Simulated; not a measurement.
# Cd2H4S4, a composed functional: a self-consistent calculation at fixed positions

Program: an electronic-structure code (development build), plane waves with its own PAW datasets. The cell is a known structure type with other elements put in, then strained and with its atoms displaced. It was generated, and needn't be a real material.

## Input

Lengths are in Å, energies in eV and positions fractional. Keys for the starting density, mixing and convergence are left out.

```yaml
crystal:
  lattice:
    - [-0.096098, 0.00044, 4.000028]
    - [6.687738, 0.065643, 0.017516]
    - [3.355059, 6.085825, 2.011004]
  atoms:
    - { symbol: Cd, position: [0.847023, 0.84772, 0.303618] }
    - { symbol: Cd, position: [0.142946, 0.150409, 0.696558] }
    - { symbol: H, position: [0.163889, 0.68171, 0.671083] }
    - { symbol: H, position: [0.839149, 0.349698, 0.326522] }
    - { symbol: H, position: [0.828484, 0.504417, 0.999075] }
    - { symbol: S, position: [0.497057, 0.110781, 0.001827] }
    - { symbol: S, position: [0.225153, 0.597747, 0.55951] }
    - { symbol: S, position: [0.777436, 0.155716, 0.446955] }
    - { symbol: H, position: [0.253542, 0.668789, 0.998363] }
    - { symbol: S, position: [0.941695, 0.687386, 0.001942] }
kpoints:
  mp_grid: { grid: [5, 3, 3], shift: [0.5, 0.0, 0.5] }
magnetization:
  spin_polarized: false
scf:
  occupations: { method: fermi_dirac }
  lower_state_search: "off"
hamiltonian:
  pseudopotentials: { kind: paw }
  xc: { exchange: pbe, correlation: pbe }
basis:
  ecutwfc: 420
```

## Result

- Free energy: -20180.3299 eV per cell, -2018.0330 eV per atom (its zero depends on the PAW datasets)
- Energy extrapolated to zero smearing: -20180.3299 eV per cell
- Valence electrons: 68
- k-points at the start of the run: 23
- Spin: not polarised

Electrons near each atom are the smooth valence density's integral over a sphere (radii in Å: Cd 1.40, H 0.66, S 1.32). The spheres may overlap, only waves up to 11 Å⁻¹ are summed, and the values aren't ionic charges.

| Atom | Electrons |
|---|---|
| Cd 1 | 18.63 |
| Cd 2 | 18.64 |
| H 3 | 0.97 |
| H 4 | 1.00 |
| H 5 | 0.78 |
| S 6 | 5.20 |
| S 7 | 5.71 |
| S 8 | 5.73 |
| H 9 | 0.85 |
| S 10 | 5.85 |

Long-wave Fourier components of the smooth valence density, as its integral over the cell times exp(-iG·r), in electrons:

| h k l | d, Å | Re | Im |
|---|---|---|---|
| 0 0 1 | 6.052 | -10.2 | 0.08 |
| 0 1 1 | 5.901 | 19.1 | 0.89 |
| 0 1 0 | 5.804 | 19.2 | 0.84 |
| 1 0 1 | 3.799 | 19.2 | 1.59 |
| 1 0 0 | 3.797 | 20.2 | 1.67 |
| 0 1 2 | 3.485 | -24.1 | 3.40 |
| 1 -1 0 | 3.466 | 19.7 | -0.51 |
| 0 1 -1 | 3.425 | -24.0 | 3.52 |
| 1 1 1 | 3.401 | 18.4 | 1.17 |
| 0 2 1 | 3.343 | 29.0 | 0.71 |
| 0 0 2 | 3.026 | -11.3 | -0.25 |
| 1 -1 -1 | 3.020 | -7.00 | -8.27 |
| 1 -1 1 | 2.995 | -8.28 | -8.21 |
| 1 1 2 | 2.978 | -8.82 | 6.26 |

This state isn't known to be the ground state.
